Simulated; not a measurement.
# Pr2B2I2, r2SCAN: a self-consistent calculation at fixed positions

Program: an electronic-structure code (development build), plane waves with its own PAW datasets. The cell is a known structure type with other elements put in, then strained and with its atoms displaced. It was generated, and needn't be a real material.

## Input

Lengths are in Å, energies in eV and positions fractional. Keys for the starting density, mixing and convergence are left out.

```yaml
crystal:
  lattice:
    - [0.013219, 3.8936, -0.012144]
    - [3.676729, -1.934535, 0.029973]
    - [0.486545, 0.034513, -10.369052]
  atoms:
    - { symbol: Pr, position: [0.172214, 0.310144, 0.872653] }
    - { symbol: Pr, position: [0.85651, 0.713807, 0.133626] }
    - { symbol: B, position: [0.421961, 0.864656, 0.963844] }
    - { symbol: B, position: [0.568722, 0.169933, 0.028754] }
    - { symbol: I, position: [0.184974, 0.350968, 0.330519] }
    - { symbol: I, position: [0.833355, 0.669291, 0.667323] }
kpoints:
  mp_grid: { grid: [5, 5, 2], shift: [0.0, 0.5, 0.5] }
magnetization:
  spin_polarized: false
scf:
  occupations: { method: fermi_dirac }
  lower_state_search: standard
hamiltonian:
  pseudopotentials: { kind: paw }
  xc: r2scan
basis:
  ecutwfc: 500
```

## Result

- Free energy: -29266.9512 eV per cell, -4877.8252 eV per atom (its zero depends on the PAW datasets)
- Energy extrapolated to zero smearing: -29266.7089 eV per cell
- Valence electrons: 66
- k-points at the start of the run: 25
- Spin: not polarised

Electrons near each atom are the smooth valence density's integral over a sphere (radii in Å: Pr 1.40, B 1.15, I 1.40). The spheres may overlap, only waves up to 11 Å⁻¹ are summed, and the values aren't ionic charges.

| Atom | Electrons |
|---|---|
| Pr 1 | 10.57 |
| Pr 2 | 10.54 |
| B 3 | 3.53 |
| B 4 | 3.54 |
| I 5 | 15.18 |
| I 6 | 15.16 |

Long-wave Fourier components of the smooth valence density, as its integral over the cell times exp(-iG·r), in electrons:

| h k l | d, Å | Re | Im |
|---|---|---|---|
| 0 0 1 | 10.372 | 6.03 | -0.28 |
| 0 0 2 | 5.186 | -11.2 | 0.04 |
| 0 1 0 | 3.680 | -14.9 | 0.89 |
| 0 1 1 | 3.513 | -2.81 | -0.14 |
| 0 0 3 | 3.457 | 15.4 | 1.29 |
| 1 0 0 | 3.451 | 14.1 | -1.34 |
| 1 -1 0 | 3.433 | 16.7 | -0.52 |
| 0 1 -1 | 3.425 | 13.1 | -1.27 |
| 1 0 1 | 3.299 | -12.2 | -0.41 |
| 1 -1 -1 | 3.272 | -11.9 | -0.23 |
| 1 0 -1 | 3.251 | 5.84 | -0.60 |
| 1 -1 1 | 3.246 | 6.06 | -0.37 |
| 0 1 2 | 3.060 | 32.1 | -2.34 |
| 0 1 -2 | 2.946 | -16.3 | 0.64 |

This state isn't known to be the ground state.
